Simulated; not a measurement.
# Ga16P15, r2SCAN: a self-consistent calculation at fixed positions

Program: an electronic-structure code (development build), plane waves with its own PAW datasets. The cell is a crystal's, with a point defect. It was generated, and needn't be a real material.

## Input

Lengths are in Å, energies in eV and positions fractional. Keys for the starting density, mixing and convergence are left out.

```yaml
crystal:
  lattice:
    - [-5.4667271, 5.4667271, 5.4667271]
    - [5.4667271, -5.4667271, 5.4667271]
    - [5.4667271, 5.4667271, -5.4667271]
  atoms:
    - { symbol: Ga, position: [0.0, 0.0, 0.998364764], spin: 0.25 }
    - { symbol: Ga, position: [0.0, 0.248364764, 0.75], spin: 0.25 }
    - { symbol: Ga, position: [0.0, 0.5, 0.5] }
    - { symbol: Ga, position: [0.0, 0.75, 0.25] }
    - { symbol: Ga, position: [0.248364764, 0.0, 0.75], spin: 0.25 }
    - { symbol: Ga, position: [0.25, 0.25, 0.5] }
    - { symbol: Ga, position: [0.25, 0.5, 0.25] }
    - { symbol: Ga, position: [0.25, 0.75, 0.0] }
    - { symbol: Ga, position: [0.5, 0.0, 0.5] }
    - { symbol: Ga, position: [0.5, 0.25, 0.25] }
    - { symbol: Ga, position: [0.5, 0.5, 0.0] }
    - { symbol: Ga, position: [0.5, 0.75, 0.75] }
    - { symbol: Ga, position: [0.75, 0.0, 0.25] }
    - { symbol: Ga, position: [0.75, 0.25, 0.0] }
    - { symbol: Ga, position: [0.75, 0.5, 0.75] }
    - { symbol: Ga, position: [0.751635236, 0.751635236, 0.501635236], spin: 0.25 }
    - { symbol: P, position: [0.25, 0.25, 0.25] }
    - { symbol: P, position: [0.25, 0.5, 0.0] }
    - { symbol: P, position: [0.25, 0.75, 0.75] }
    - { symbol: P, position: [0.25, 0.0, 0.5] }
    - { symbol: P, position: [0.5, 0.25, 0.0] }
    - { symbol: P, position: [0.5, 0.5, 0.75] }
    - { symbol: P, position: [0.5, 0.75, 0.5] }
    - { symbol: P, position: [0.5, 0.0, 0.25] }
    - { symbol: P, position: [0.75, 0.25, 0.75] }
    - { symbol: P, position: [0.75, 0.5, 0.5] }
    - { symbol: P, position: [0.75, 0.75, 0.25] }
    - { symbol: P, position: [0.75, 0.0, 0.0] }
    - { symbol: P, position: [0.0, 0.25, 0.5] }
    - { symbol: P, position: [0.0, 0.5, 0.25] }
    - { symbol: P, position: [0.0, 0.75, 0.0] }
kpoints:
  mp_grid: { grid: [3, 3, 3], shift: [0.5, 0.5, 0.5] }
magnetization:
  spin_polarized: true
scf:
  occupations: { method: gaussian, width: 0.0601 }
hamiltonian:
  pseudopotentials: { kind: paw }
  xc: r2scan
basis:
  ecutwfc: 500
```

## Result

- Free energy: -72044.3419 eV per cell, -2324.0110 eV per atom (its zero depends on the PAW datasets)
- Energy extrapolated to zero smearing: -72044.3365 eV per cell
- Valence electrons: 283
- k-points at the start of the run: 4
- Spin: collinear

Electrons near each atom are the smooth valence density's integral over a sphere (radii in Å: Ga 1.40, P 1.39). The spheres may overlap, only waves up to 11 Å⁻¹ are summed, and the values aren't ionic charges. The spin moments are the program's own, from other spheres that don't overlap.

| Atom | Electrons | Spin moment, μB |
|---|---|---|
| Ga 1 | 12.10 | 0.02 |
| Ga 2 | 12.10 | 0.02 |
| Ga 3 | 12.32 | 0.00 |
| Ga 4 | 12.32 | 0.00 |
| Ga 5 | 12.10 | 0.02 |
| Ga 6 | 12.32 | 0.00 |
| Ga 7 | 12.32 | 0.00 |
| Ga 8 | 12.32 | 0.00 |
| Ga 9 | 12.32 | 0.00 |
| Ga 10 | 12.32 | 0.00 |
| Ga 11 | 12.32 | 0.00 |
| Ga 12 | 12.32 | 0.00 |
| Ga 13 | 12.32 | 0.00 |
| Ga 14 | 12.32 | 0.00 |
| Ga 15 | 12.32 | 0.00 |
| Ga 16 | 12.10 | 0.02 |
| P 17 | 4.66 | 0.00 |
| P 18 | 4.66 | 0.00 |
| P 19 | 4.66 | 0.00 |
| P 20 | 4.66 | 0.00 |
| P 21 | 4.66 | 0.00 |
| P 22 | 4.66 | 0.01 |
| P 23 | 4.66 | 0.00 |
| P 24 | 4.66 | 0.01 |
| P 25 | 4.66 | 0.00 |
| P 26 | 4.66 | 0.00 |
| P 27 | 4.66 | 0.00 |
| P 28 | 4.66 | 0.00 |
| P 29 | 4.66 | 0.00 |
| P 30 | 4.66 | 0.01 |
| P 31 | 4.66 | 0.00 |

Long-wave Fourier components of the smooth valence density, as its integral over the cell times exp(-iG·r), in electrons:

| h k l | d, Å | Re | Im |
|---|---|---|---|
| 0 0 1 | 7.731 | 0.00 | -4.01 |
| 0 1 0 | 7.731 | -4.01 | 0.00 |
| 0 1 -1 | 7.731 | 0.00 | 4.01 |
| 1 0 0 | 7.731 | -4.01 | 0.00 |
| 1 0 -1 | 7.731 | 0.00 | 4.01 |
| 1 -1 0 | 7.731 | -4.01 | 0.00 |
| 1 1 -1 | 5.467 | 0.00 | 3.17 |
| 1 -1 1 | 5.467 | 0.00 | -3.17 |
| 1 -1 -1 | 5.467 | 0.00 | 3.17 |
| 0 1 1 | 4.464 | -0.25 | -2.91 |
| 0 1 -2 | 4.464 | 2.91 | -0.25 |
| 0 2 -1 | 4.464 | -0.25 | 2.91 |
| 1 0 1 | 4.464 | -0.25 | -2.91 |
| 1 0 -2 | 4.464 | 2.91 | -0.25 |

This state isn't known to be the ground state.
